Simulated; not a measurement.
# Zn2O2, PBE: a self-consistent calculation at fixed positions

Program: an electronic-structure code (development build), plane waves with its own PAW datasets. The cell matches entry 2300450 of the Crystallography Open Database, at 1.049 times its volume per atom.

## Input

Lengths are in Å, energies in eV and positions fractional. Keys for the starting density, mixing and convergence are left out.

```yaml
crystal:
  lattice:
    - [1.650565, 2.858848, 0.0]
    - [-1.650554, 2.858848, 0.0]
    - [0.0, 0.0, 5.288713]
  atoms:
    - { symbol: Zn, position: [0.33333, 0.33334, 0.5] }
    - { symbol: Zn, position: [0.66667, 0.66666, 0.0] }
    - { symbol: O, position: [0.66667, 0.66666, 0.37901] }
    - { symbol: O, position: [0.33333, 0.33334, 0.87901] }
kpoints:
  mp_grid: { grid: [6, 6, 4], shift: [0.0, 0.0, 0.5] }
magnetization:
  spin_polarized: false
scf:
  occupations: { method: fermi_dirac }
  lower_state_search: "off"
hamiltonian:
  pseudopotentials: { kind: paw }
  xc: pbe
basis:
  ecutwfc: 420
```

## Result

- Free energy: -7773.6880 eV per cell, -1943.4220 eV per atom (its zero depends on the PAW datasets)
- Energy extrapolated to zero smearing: -7773.6879 eV per cell
- Valence electrons: 36
- k-points at the start of the run: 14
- Spin: not polarised

Electrons near each atom are the smooth valence density's integral over a sphere (radii in Å: Zn 1.40, O 0.95). The spheres may overlap, only waves up to 11 Å⁻¹ are summed, and the values aren't ionic charges.

| Atom | Electrons |
|---|---|
| Zn 1 | 11.62 |
| Zn 2 | 11.62 |
| O 3 | 5.68 |
| O 4 | 5.68 |

Long-wave Fourier components of the smooth valence density, as its integral over the cell times exp(-iG·r), in electrons:

| h k l | d, Å | Re | Im |
|---|---|---|---|
| 0 1 0 | 2.859 | -12.6 | 0.00 |
| 1 0 0 | 2.859 | -12.6 | 0.00 |
| 1 1 0 | 2.859 | -12.6 | 0.00 |
| 0 0 2 | 2.644 | 16.1 | 8.22 |
| 0 1 1 | 2.515 | 4.69 | 8.25 |
| 0 1 -1 | 2.515 | -4.69 | 8.25 |
| 1 0 1 | 2.515 | 4.69 | 8.25 |
| 1 0 -1 | 2.515 | -4.69 | 8.25 |
| 1 1 1 | 2.515 | -4.69 | -8.25 |
| 1 1 -1 | 2.515 | 4.69 | -8.25 |
| 0 1 2 | 1.941 | -6.47 | -2.84 |
| 0 1 -2 | 1.941 | -6.47 | 2.84 |
| 1 0 2 | 1.941 | -6.47 | -2.84 |
| 1 0 -2 | 1.941 | -6.47 | 2.84 |

This state isn't known to be the ground state.
